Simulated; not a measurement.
# Sr2MoFeCl6, PBE: a self-consistent calculation at fixed positions

Program: an electronic-structure code (development build), plane waves with its own PAW datasets. The cell is a known structure type with other elements put in, then strained and with its atoms displaced. It was generated, and needn't be a real material.

## Input

Lengths are in Å, energies in eV and positions fractional. Keys for the starting density, mixing and convergence are left out.

```yaml
crystal:
  lattice:
    - [-0.017182, 6.56809, 0.080268]
    - [6.999422, -0.017182, -0.031832]
    - [3.513704, 3.218505, -4.907699]
  atoms:
    - { symbol: Sr, position: [0.750983, 0.226355, 0.507739] }
    - { symbol: Sr, position: [0.252215, 0.755328, 0.505737] }
    - { symbol: Mo, position: [0.498801, 0.518922, 0.988178] }
    - { symbol: Fe, position: [0.996939, 0.001918, 0.022919] }
    - { symbol: Cl, position: [0.224005, 0.238075, 0.517913] }
    - { symbol: Cl, position: [0.795187, 0.774654, 0.476365] }
    - { symbol: Cl, position: [0.251245, 0.249856, 0.001169] }
    - { symbol: Cl, position: [0.221155, 0.752516, 0.027977] }
    - { symbol: Cl, position: [0.79407, 0.747712, 0.973156] }
    - { symbol: Cl, position: [0.714731, 0.227355, 0.03871] }
kpoints:
  mp_grid: { grid: [3, 3, 4], shift: [0.0, 0.0, 0.5] }
magnetization:
  spin_polarized: false
scf:
  occupations: { method: fermi_dirac, width: 0.0232 }
  lower_state_search: "off"
hamiltonian:
  pseudopotentials: { kind: paw }
  xc: pbe
basis:
  ecutwfc: 420
```

## Result

- Free energy: -23010.4823 eV per cell, -2301.0482 eV per atom (its zero depends on the PAW datasets)
- Energy extrapolated to zero smearing: -23010.4686 eV per cell
- Valence electrons: 92
- k-points at the start of the run: 18
- Spin: not polarised

Electrons near each atom are the smooth valence density's integral over a sphere (radii in Å: Sr 1.40, Mo 1.40, Fe 1.40, Cl 1.28). The spheres may overlap, only waves up to 11 Å⁻¹ are summed, and the values aren't ionic charges.

| Atom | Electrons |
|---|---|
| Sr 1 | 7.88 |
| Sr 2 | 7.89 |
| Mo 3 | 12.73 |
| Fe 4 | 15.84 |
| Cl 5 | 6.26 |
| Cl 6 | 6.35 |
| Cl 7 | 6.36 |
| Cl 8 | 6.35 |
| Cl 9 | 6.32 |
| Cl 10 | 6.31 |

Long-wave Fourier components of the smooth valence density, as its integral over the cell times exp(-iG·r), in electrons:

| h k l | d, Å | Re | Im |
|---|---|---|---|
| 0 1 1 | 5.732 | 0.82 | -1.94 |
| 0 1 0 | 5.684 | 6.38 | 1.34 |
| 1 0 0 | 5.527 | 6.59 | -0.26 |
| 1 0 1 | 5.407 | 2.26 | -2.69 |
| 0 0 1 | 4.931 | 21.7 | -2.19 |
| 1 -1 0 | 4.801 | 21.8 | -0.55 |
| 1 1 1 | 4.777 | 21.6 | -2.06 |
| 0 2 1 | 3.500 | 23.3 | -3.46 |
| 1 -1 -1 | 3.481 | 23.6 | -2.13 |
| 1 1 0 | 3.450 | 23.6 | 3.72 |
| 1 1 2 | 3.412 | 22.6 | -4.45 |
| 1 -1 1 | 3.400 | 22.8 | -0.70 |
| 2 0 1 | 3.283 | 22.5 | -1.85 |
| 0 1 2 | 2.986 | 1.77 | -3.93 |

This state isn't known to be the ground state.
